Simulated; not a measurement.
# Ir6Nb2, PBE: a self-consistent calculation at fixed positions

Program: an electronic-structure code (development build), plane waves with its own PAW datasets. The cell is a known structure type with other elements put in, then strained and with its atoms displaced. It was generated, and needn't be a real material.

## Input

Lengths are in Å, energies in eV and positions fractional. Keys for the starting density, mixing and convergence are left out.

```yaml
crystal:
  lattice:
    - [2.706066, 4.689414, 0.00511]
    - [-2.728623, 4.702437, -0.010193]
    - [0.012229, -0.002345, 4.343859]
  atoms:
    - { symbol: Ir, position: [0.805502, 0.861949, 0.233605] }
    - { symbol: Ir, position: [0.147815, 0.683885, 0.76091] }
    - { symbol: Ir, position: [0.341457, 0.854847, 0.259211] }
    - { symbol: Ir, position: [0.162, 0.169257, 0.781566] }
    - { symbol: Ir, position: [0.844837, 0.334633, 0.231966] }
    - { symbol: Ir, position: [0.651719, 0.193157, 0.767938] }
    - { symbol: Nb, position: [0.341215, 0.327547, 0.250891] }
    - { symbol: Nb, position: [0.682451, 0.644187, 0.752229] }
kpoints:
  mp_grid: { grid: [4, 4, 4], shift: [0.5, 0.0, 0.5] }
magnetization:
  spin_polarized: false
scf:
  occupations: { method: fermi_dirac }
  lower_state_search: "off"
hamiltonian:
  pseudopotentials: { kind: paw }
  xc: pbe
basis:
  ecutwfc: 420
```

## Result

- Free energy: -80718.9895 eV per cell, -10089.8737 eV per atom (its zero depends on the PAW datasets)
- Energy extrapolated to zero smearing: -80718.9310 eV per cell
- Valence electrons: 128
- k-points at the start of the run: 32
- Spin: not polarised

Electrons near each atom are the smooth valence density's integral over a sphere (radii in Å: Ir 1.40, Nb 1.40). The spheres may overlap, only waves up to 11 Å⁻¹ are summed, and the values aren't ionic charges.

| Atom | Electrons |
|---|---|
| Ir 1 | 16.47 |
| Ir 2 | 16.33 |
| Ir 3 | 16.45 |
| Ir 4 | 16.54 |
| Ir 5 | 16.56 |
| Ir 6 | 16.52 |
| Nb 7 | 11.96 |
| Nb 8 | 11.95 |

Long-wave Fourier components of the smooth valence density, as its integral over the cell times exp(-iG·r), in electrons:

| h k l | d, Å | Re | Im |
|---|---|---|---|
| 0 1 0 | 4.714 | 5.36 | -3.71 |
| 1 1 0 | 4.696 | 1.85 | -2.19 |
| 1 0 0 | 4.694 | 2.87 | 1.93 |
| 0 0 1 | 4.344 | 7.07 | -0.19 |
| 0 1 -1 | 3.203 | -3.56 | 1.78 |
| 1 0 1 | 3.195 | 7.81 | 4.18 |
| 1 1 -1 | 3.190 | 6.05 | -3.33 |
| 1 1 1 | 3.187 | -6.58 | 3.55 |
| 0 1 1 | 3.186 | 5.14 | -7.47 |
| 1 0 -1 | 3.181 | -3.45 | -1.63 |
| 1 2 0 | 2.718 | -6.35 | -0.34 |
| 1 -1 0 | 2.717 | -5.97 | -2.98 |
| 2 1 0 | 2.707 | -5.58 | -0.92 |
| 0 2 0 | 2.357 | -25.1 | 3.66 |

This state isn't known to be the ground state.
